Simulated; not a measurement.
# La2O2S2, r2SCAN: a self-consistent calculation at fixed positions

Program: an electronic-structure code (development build), plane waves with its own PAW datasets. The cell is a known structure type with other elements put in, at an estimated volume. It was generated, and needn't be a real material.

## Input

Lengths are in Å, energies in eV and positions fractional. Keys for the starting density, mixing and convergence are left out.

```yaml
crystal:
  lattice:
    - [3.998847, 0.0, 0.0]
    - [0.0, 3.998847, 0.0]
    - [0.0, 0.0, 6.807021]
  atoms:
    - { symbol: La, position: [0.0, 0.5, 0.2] }
    - { symbol: La, position: [0.5, 0.0, 0.8] }
    - { symbol: O, position: [0.0, 0.0, 0.0] }
    - { symbol: O, position: [0.5, 0.5, 0.0] }
    - { symbol: S, position: [0.0, 0.5, 0.647] }
    - { symbol: S, position: [0.5, 0.0, 0.353] }
kpoints:
  mp_grid: { grid: [5, 5, 3], shift: [0.5, 0.5, 0.0] }
magnetization:
  spin_polarized: false
scf:
  occupations: { method: fermi_dirac }
  lower_state_search: "off"
hamiltonian:
  pseudopotentials: { kind: paw }
  xc: r2scan
basis:
  ecutwfc: 500
```

## Result

- Free energy: -15487.8331 eV per cell, -2581.3055 eV per atom (its zero depends on the PAW datasets)
- Energy extrapolated to zero smearing: -15487.7409 eV per cell
- Valence electrons: 46
- k-points at the start of the run: 12
- Spin: not polarised

Electrons near each atom are the smooth valence density's integral over a sphere (radii in Å: La 1.40, O 0.95, S 1.32). The spheres may overlap, only waves up to 11 Å⁻¹ are summed, and the values aren't ionic charges.

| Atom | Electrons |
|---|---|
| La 1 | 8.24 |
| La 2 | 8.24 |
| O 3 | 5.67 |
| O 4 | 5.67 |
| S 5 | 5.23 |
| S 6 | 5.23 |

Long-wave Fourier components of the smooth valence density, as the integral over the cell of the density times exp(-iG·r), in electrons:

| h k l | d, Å | Re | Im |
|---|---|---|---|
| 0 0 1 | 6.807 | 10.7 | 0.00 |
| 0 1 1 | 3.448 | 0.00 | 4.27 |
| 0 1 -1 | 3.448 | 0.00 | -4.27 |
| 1 0 1 | 3.448 | 0.00 | -4.27 |
| 1 0 -1 | 3.448 | 0.00 | 4.27 |
| 0 0 2 | 3.404 | 0.15 | 0.00 |
| 1 1 0 | 2.828 | -3.18 | 0.00 |
| 1 -1 0 | 2.828 | -3.18 | 0.00 |
| 1 1 1 | 2.611 | 8.67 | 0.00 |
| 1 1 -1 | 2.611 | 8.67 | 0.00 |
| 1 -1 1 | 2.611 | 8.67 | 0.00 |
| 1 -1 -1 | 2.611 | 8.67 | 0.00 |
| 0 1 2 | 2.592 | 0.00 | 7.32 |
| 0 1 -2 | 2.592 | 0.00 | -7.32 |

This state isn't known to be the ground state.
